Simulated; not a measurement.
# RhLu2In8, a composed functional: a self-consistent calculation at fixed positions

Program: an electronic-structure code (development build), plane waves with its own PAW datasets. The cell is a known structure type with other elements put in, then strained and with its atoms displaced. It was generated, and needn't be a real material.

## Input

Lengths are in Å, energies in eV and positions fractional. Keys for the starting density, mixing and convergence are left out.

```yaml
crystal:
  lattice:
    - [4.656356, 0.003706, 0.000306]
    - [0.003706, 4.635322, 0.011616]
    - [0.000804, 0.030481, 12.197494]
  atoms:
    - { symbol: Rh, position: [0.007815, 0.01235, 0.987735] }
    - { symbol: Lu, position: [0.998346, 0.985282, 0.310925] }
    - { symbol: Lu, position: [0.992095, 0.984154, 0.687976] }
    - { symbol: In, position: [0.464313, 0.986658, 0.511186] }
    - { symbol: In, position: [0.039247, 0.533739, 0.518074] }
    - { symbol: In, position: [0.489203, 0.991133, 0.122713] }
    - { symbol: In, position: [0.998061, 0.511995, 0.108316] }
    - { symbol: In, position: [0.512162, 0.999475, 0.872231] }
    - { symbol: In, position: [0.979147, 0.521726, 0.87787] }
    - { symbol: In, position: [0.506696, 0.529932, 0.31117] }
    - { symbol: In, position: [0.51763, 0.513766, 0.697364] }
kpoints:
  mp_grid: { grid: [4, 4, 2], shift: [0.0, 0.0, 0.0] }
magnetization:
  spin_polarized: false
scf:
  occupations: { method: fermi_dirac }
  lower_state_search: "off"
hamiltonian:
  pseudopotentials: { kind: paw }
  xc: { exchange: { slater: 0.77, rpbe: 0.23 }, correlation: lda }
basis:
  ecutwfc: 420
```

## Result

- Free energy: -79497.5606 eV per cell, -7227.0510 eV per atom (its zero depends on the PAW datasets)
- Energy extrapolated to zero smearing: -79497.4849 eV per cell
- Valence electrons: 171
- k-points at the start of the run: 20
- Spin: not polarised

Electrons near each atom are the smooth valence density's integral over a sphere (radii in Å: Rh 1.40, Lu 1.40, In 1.40). The spheres may overlap, only waves up to 11 Å⁻¹ are summed, and the values aren't ionic charges.

| Atom | Electrons |
|---|---|
| Rh 1 | 16.36 |
| Lu 2 | 22.79 |
| Lu 3 | 22.89 |
| In 4 | 11.53 |
| In 5 | 11.54 |
| In 6 | 11.49 |
| In 7 | 11.53 |
| In 8 | 11.56 |
| In 9 | 11.61 |
| In 10 | 11.48 |
| In 11 | 11.54 |

Long-wave Fourier components of the smooth valence density, as its integral over the cell times exp(-iG·r), in electrons:

| h k l | d, Å | Re | Im |
|---|---|---|---|
| 0 0 1 | 12.197 | 0.88 | 4.84 |
| 0 0 2 | 6.099 | -9.33 | -0.84 |
| 1 0 0 | 4.656 | 35.4 | -1.07 |
| 0 1 0 | 4.635 | 35.7 | 11.4 |
| 1 0 1 | 4.350 | 3.24 | 5.58 |
| 1 0 -1 | 4.350 | 8.67 | 2.28 |
| 0 1 1 | 4.340 | 4.51 | -4.46 |
| 0 1 -1 | 4.326 | 3.61 | -4.38 |
| 0 0 3 | 4.066 | 23.7 | 5.19 |
| 1 0 2 | 3.701 | -1.62 | -6.17 |
| 1 0 -2 | 3.701 | 2.61 | -6.88 |
| 0 1 2 | 3.699 | -3.43 | -1.00 |
| 0 1 -2 | 3.682 | -3.48 | -4.33 |
| 1 1 0 | 3.288 | 15.4 | 0.95 |

This state isn't known to be the ground state.
